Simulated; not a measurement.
# URh3, HSE06: a self-consistent calculation at fixed positions

Program: an electronic-structure code (development build), plane waves with its own PAW datasets. The cell matches entry 1539432 of the Crystallography Open Database, at 1.031 times its volume per atom.

## Input

Lengths are in Å, energies in eV and positions fractional. Keys for the starting density, mixing and convergence are left out.

```yaml
crystal:
  lattice:
    - [4.020859, 0.0, 0.0]
    - [0.0, 4.020859, 0.0]
    - [0.0, 0.0, 4.020859]
  atoms:
    - { symbol: U, position: [0.0, 0.0, 0.0], spin: 2.0 }
    - { symbol: Rh, position: [0.0, 0.5, 0.5], spin: 1.0 }
    - { symbol: Rh, position: [0.5, 0.0, 0.5], spin: 1.0 }
    - { symbol: Rh, position: [0.5, 0.5, 0.0], spin: 1.0 }
kpoints:
  mp_grid: { grid: [5, 5, 5], shift: [0, 0, 0] }
magnetization:
  spin_polarized: true
scf:
  occupations: { method: fermi_dirac, width: 0.0218 }
hamiltonian:
  pseudopotentials: { kind: paw }
  xc: hse06
basis:
  ecutwfc: 420
```

## Result

- Free energy: -33307.3503 eV per cell, -8326.8376 eV per atom (its zero depends on the PAW datasets)
- Energy extrapolated to zero smearing: -33307.3493 eV per cell
- Valence electrons: 65
- k-points at the start of the run: 10
- Spin: collinear
- Total spin moment of the cell: about -0.2 μB

Electrons near each atom are the smooth valence density's integral over a sphere (radii in Å: U 1.40, Rh 1.40). The spheres may overlap, only waves up to 11 Å⁻¹ are summed, and the values aren't ionic charges. The spin moments are the program's own, from other spheres that don't overlap.

| Atom | Electrons | Spin moment, μB |
|---|---|---|
| U 1 | 10.99 | -1.38 |
| Rh 2 | 16.45 | 0.52 |
| Rh 3 | 16.45 | 0.52 |
| Rh 4 | 16.45 | 0.52 |

Long-wave Fourier components of the smooth valence density, as the integral over the cell of the density times exp(-iG·r), in electrons:

| h k l | d, Å | Re | Im |
|---|---|---|---|
| 0 0 1 | 4.021 | -5.08 | 0.00 |
| 0 1 0 | 4.021 | -5.08 | 0.00 |
| 1 0 0 | 4.021 | -5.08 | 0.00 |
| 0 1 1 | 2.843 | -5.40 | 0.00 |
| 0 1 -1 | 2.843 | -5.40 | 0.00 |
| 1 0 1 | 2.843 | -5.40 | 0.00 |
| 1 0 -1 | 2.843 | -5.40 | 0.00 |
| 1 1 0 | 2.843 | -5.40 | 0.00 |
| 1 -1 0 | 2.843 | -5.40 | 0.00 |
| 1 1 1 | 2.321 | 27.6 | 0.00 |
| 1 1 -1 | 2.321 | 27.6 | 0.00 |
| 1 -1 1 | 2.321 | 27.6 | 0.00 |
| 1 -1 -1 | 2.321 | 27.6 | 0.00 |
| 0 0 2 | 2.010 | 22.0 | 0.00 |

This state isn't known to be the ground state. An open f shell has many self-consistent states, and a run often ends in a higher one.
